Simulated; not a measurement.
# Nd2Br2, PBE: a self-consistent calculation at fixed positions

Program: an electronic-structure code (development build), plane waves with its own PAW datasets. The cell is a known structure type with other elements put in, then strained and with its atoms displaced. It was generated, and needn't be a real material.

## Input

Lengths are in Å, energies in eV and positions fractional. Keys for the starting density, mixing and convergence are left out.

```yaml
crystal:
  lattice:
    - [4.207845, 0.039897, -0.00898]
    - [-2.06937, 3.630892, 0.014751]
    - [-2.11254, 1.223564, 9.578373]
  atoms:
    - { symbol: Nd, position: [0.16916, 0.739897, 0.67628] }
    - { symbol: Nd, position: [0.787097, 0.193634, 0.337105] }
    - { symbol: Br, position: [0.346996, 0.612592, 0.141181] }
    - { symbol: Br, position: [0.601627, 0.300689, 0.831353] }
kpoints:
  mp_grid: { grid: [5, 5, 2], shift: [0.0, 0.5, 0.5] }
magnetization:
  spin_polarized: false
scf:
  occupations: { method: fermi_dirac }
  lower_state_search: "off"
hamiltonian:
  pseudopotentials: { kind: paw }
  xc: pbe
basis:
  ecutwfc: 420
```

## Result

- Free energy: -20229.1004 eV per cell, -5057.2751 eV per atom (its zero depends on the PAW datasets)
- Energy extrapolated to zero smearing: -20228.3901 eV per cell
- Valence electrons: 42
- k-points at the start of the run: 25
- Spin: not polarised

Electrons near each atom are the smooth valence density's integral over a sphere (radii in Å: Nd 1.40, Br 1.40). The spheres may overlap, only waves up to 11 Å⁻¹ are summed, and the values aren't ionic charges.

| Atom | Electrons |
|---|---|
| Nd 1 | 11.54 |
| Nd 2 | 11.44 |
| Br 3 | 6.10 |
| Br 4 | 6.20 |

Long-wave Fourier components of the smooth valence density, as its integral over the cell times exp(-iG·r), in electrons:

| h k l | d, Å | Re | Im |
|---|---|---|---|
| 0 0 1 | 9.570 | -5.20 | 1.14 |
| 0 0 2 | 4.785 | -13.9 | 0.17 |
| 1 0 0 | 3.645 | 0.48 | -0.09 |
| 0 1 0 | 3.619 | -1.82 | -0.63 |
| 1 -1 -1 | 3.590 | -7.06 | 1.42 |
| 1 0 -1 | 3.562 | -13.8 | -2.68 |
| 0 1 1 | 3.542 | -11.8 | -1.42 |
| 1 -1 0 | 3.501 | -14.9 | 1.12 |
| 1 0 1 | 3.270 | 2.89 | -0.71 |
| 0 1 -1 | 3.246 | 4.61 | 1.59 |
| 1 -1 -2 | 3.238 | 7.42 | 1.68 |
| 0 0 3 | 3.190 | 7.96 | -3.46 |
| 1 0 -2 | 3.097 | 13.5 | 1.72 |
| 0 1 2 | 3.088 | 15.5 | 3.82 |

This state isn't known to be the ground state.
